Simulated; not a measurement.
# Pb2I2Br2, PBE: a self-consistent calculation at fixed positions

Program: an electronic-structure code (development build), plane waves with its own PAW datasets. The cell is a known structure type with other elements put in, at an estimated volume. It was generated, and needn't be a real material.

## Input

Lengths are in Å, energies in eV and positions fractional. Keys for the starting density, mixing and convergence are left out.

```yaml
crystal:
  lattice:
    - [4.522269, 0.0, 0.0]
    - [0.0, 4.522269, 0.0]
    - [0.0, 0.0, 9.391599]
  atoms:
    - { symbol: Pb, position: [0.25, 0.25, 0.16392] }
    - { symbol: Pb, position: [0.75, 0.75, 0.83608] }
    - { symbol: I, position: [0.25, 0.25, 0.66297] }
    - { symbol: I, position: [0.75, 0.75, 0.33703] }
    - { symbol: Br, position: [0.75, 0.25, 0.0] }
    - { symbol: Br, position: [0.25, 0.75, 0.0] }
kpoints:
  mp_grid: { grid: [4, 4, 2], shift: [0.5, 0.5, 0.5] }
magnetization:
  spin_polarized: false
scf:
  occupations: { method: fermi_dirac }
  lower_state_search: "off"
hamiltonian:
  pseudopotentials: { kind: paw }
  xc: pbe
basis:
  ecutwfc: 420
```

## Result

- Free energy: -44406.7579 eV per cell, -7401.1263 eV per atom (its zero depends on the PAW datasets)
- Energy extrapolated to zero smearing: -44406.7579 eV per cell
- Valence electrons: 76
- k-points at the start of the run: 3
- Spin: not polarised

Electrons near each atom are the smooth valence density's integral over a sphere (radii in Å: Pb 1.40, I 1.40, Br 1.40). The spheres may overlap, only waves up to 11 Å⁻¹ are summed, and the values aren't ionic charges.

| Atom | Electrons |
|---|---|
| Pb 1 | 11.95 |
| Pb 2 | 11.95 |
| I 3 | 15.06 |
| I 4 | 15.06 |
| Br 5 | 6.32 |
| Br 6 | 6.32 |

Long-wave Fourier components of the smooth valence density, as its integral over the cell times exp(-iG·r), in electrons:

| h k l | d, Å | Re | Im |
|---|---|---|---|
| 0 0 1 | 9.392 | 9.23 | 0.00 |
| 0 0 2 | 4.696 | -12.5 | 0.00 |
| 0 1 1 | 4.074 | 5.20 | 0.00 |
| 0 1 -1 | 4.074 | -5.20 | 0.00 |
| 1 0 1 | 4.074 | 5.20 | 0.00 |
| 1 0 -1 | 4.074 | -5.20 | 0.00 |
| 0 1 2 | 3.257 | -33.4 | 0.00 |
| 0 1 -2 | 3.257 | 33.4 | 0.00 |
| 1 0 2 | 3.257 | -33.4 | 0.00 |
| 1 0 -2 | 3.257 | 33.4 | 0.00 |
| 1 1 0 | 3.198 | -30.7 | 0.00 |
| 1 -1 0 | 3.198 | 30.7 | 0.00 |
| 0 0 3 | 3.131 | 11.5 | 0.00 |
| 1 1 1 | 3.027 | 8.65 | 0.00 |

This state isn't known to be the ground state.
